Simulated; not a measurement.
# BiAgTe2Cu, a composed functional: a self-consistent calculation at fixed positions

Program: an electronic-structure code (development build), plane waves with its own PAW datasets. The cell is a crystal's, with a point defect. It was generated, and needn't be a real material.

## Input

Lengths are in Å, energies in eV and positions fractional. Keys for the starting density, mixing and convergence are left out.

```yaml
crystal:
  lattice:
    - [4.428798, -0.068078, 0.023095]
    - [-2.273356, 3.900404, 0.09503]
    - [-2.196523, 1.522804, 7.199794]
  atoms:
    - { symbol: Bi, position: [0.503478, 0.442672, 0.49275] }
    - { symbol: Ag, position: [0.973074, 0.962382, 0.015549] }
    - { symbol: Te, position: [0.255955, 0.790948, 0.734956] }
    - { symbol: Te, position: [0.777938, 0.291168, 0.205827] }
    - { symbol: Cu, position: [0.411769, 0.621479, 0.041688] }
kpoints:
  mp_grid: { grid: [5, 5, 3], shift: [0.0, 0.0, 0.0] }
magnetization:
  spin_polarized: false
scf:
  occupations: { method: fermi_dirac }
  lower_state_search: "off"
hamiltonian:
  pseudopotentials: { kind: paw }
  xc: { exchange: slater, correlation: lda }
basis:
  ecutwfc: 420
```

## Result

- Free energy: -39752.6723 eV per cell, -7950.5345 eV per atom (its zero depends on the PAW datasets)
- Energy extrapolated to zero smearing: -39752.6411 eV per cell
- Valence electrons: 85
- k-points at the start of the run: 38
- Spin: not polarised

Electrons near each atom are the smooth valence density's integral over a sphere (radii in Å: Bi 1.40, Ag 1.40, Te 1.40, Cu 1.40). The spheres may overlap, only waves up to 11 Å⁻¹ are summed, and the values aren't ionic charges.

| Atom | Electrons |
|---|---|
| Bi 1 | 12.81 |
| Ag 2 | 18.31 |
| Te 3 | 14.28 |
| Te 4 | 14.17 |
| Cu 5 | 19.18 |

Long-wave Fourier components of the smooth valence density, as its integral over the cell times exp(-iG·r), in electrons:

| h k l | d, Å | Re | Im |
|---|---|---|---|
| 0 0 1 | 7.167 | 24.3 | -6.46 |
| 1 -1 -1 | 3.843 | 2.00 | 20.6 |
| 0 1 0 | 3.764 | -6.46 | 11.0 |
| 1 0 0 | 3.757 | -7.38 | -5.84 |
| 0 1 1 | 3.699 | -7.08 | 20.8 |
| 1 -1 0 | 3.640 | 5.40 | 7.51 |
| 0 0 2 | 3.584 | 16.9 | -17.4 |
| 1 0 -1 | 3.533 | -8.16 | -2.16 |
| 1 -1 -2 | 3.180 | 35.1 | 8.17 |
| 1 0 1 | 3.154 | 26.5 | -1.60 |
| 0 1 -1 | 3.056 | 24.0 | 5.60 |
| 0 1 2 | 2.956 | -1.88 | 10.6 |
| 1 -1 1 | 2.861 | 11.6 | 12.7 |
| 1 0 -2 | 2.792 | -6.62 | -5.21 |

This state isn't known to be the ground state.
